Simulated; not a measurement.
# Zn2CaSb2, PBE: a self-consistent calculation at fixed positions

Program: an electronic-structure code (development build), plane waves with its own PAW datasets. The cell is a slab in vacuum. It was generated, and needn't be a real material.

## Input

Lengths are in Å, energies in eV and positions fractional. Keys for the starting density, mixing and convergence are left out.

```yaml
crystal:
  lattice:
    - [4.396138, 0.0, 0.0]
    - [-2.119121, 4.048655, 0.0]
    - [0.0, 0.0, 22.30807965]
  atoms:
    - { symbol: Zn, position: [0.401768, 0.690817, 0.48720993] }
    - { symbol: Zn, position: [0.659563, 0.343863, 0.40054487] }
    - { symbol: Ca, position: [0.033328, 0.037057, 0.61897213] }
    - { symbol: Sb, position: [0.297881, 0.655483, 0.38102787] }
    - { symbol: Sb, position: [0.661295, 0.322679, 0.53685515] }
kpoints:
  mp_grid: { grid: [5, 5, 1], shift: [0.0, 0.0, 0.0] }
magnetization:
  spin_polarized: false
scf:
  occupations: { method: fermi_dirac }
  lower_state_search: "off"
hamiltonian:
  pseudopotentials: { kind: paw }
  xc: pbe
efield:
  axis: 3
  dipole_correction: true
  amplitude: 0.124
basis:
  ecutwfc: 420
```

## Result

- Free energy: -21423.8995 eV per cell, -4284.7799 eV per atom (its zero depends on the PAW datasets)
- Energy extrapolated to zero smearing: -21423.8577 eV per cell
- Valence electrons: 64
- k-points at the start of the run: 13
- Spin: not polarised

Electrons near each atom are the smooth valence density's integral over a sphere (radii in Å: Zn 1.40, Ca 1.40, Sb 1.40). The spheres may overlap, only waves up to 11 Å⁻¹ are summed, and the values aren't ionic charges.

| Atom | Electrons |
|---|---|
| Zn 1 | 11.26 |
| Zn 2 | 11.19 |
| Ca 3 | 8.36 |
| Sb 4 | 13.26 |
| Sb 5 | 13.19 |

Long-wave Fourier components of the smooth valence density, as its integral over the cell times exp(-iG·r), in electrons:

| h k l | d, Å | Re | Im |
|---|---|---|---|
| 0 0 1 | 22.308 | -54.0 | -7.97 |
| 0 0 2 | 11.154 | 29.8 | 11.4 |
| 0 0 3 | 7.436 | -4.14 | -8.27 |
| 0 0 4 | 5.577 | -11.2 | 0.09 |
| 0 0 5 | 4.462 | 11.9 | 9.01 |
| 0 1 0 | 4.049 | -13.3 | -1.44 |
| 0 1 1 | 3.984 | 17.7 | 12.5 |
| 0 1 -1 | 3.984 | 6.58 | -9.17 |
| 1 0 0 | 3.895 | -15.2 | 0.02 |
| 1 0 1 | 3.837 | 11.0 | 7.43 |
| 1 0 -1 | 3.837 | 18.7 | -10.1 |
| 1 -1 0 | 3.832 | -11.8 | -0.12 |
| 0 1 2 | 3.806 | -17.7 | -17.4 |
| 0 1 -2 | 3.806 | -0.56 | 13.9 |

This state isn't known to be the ground state.
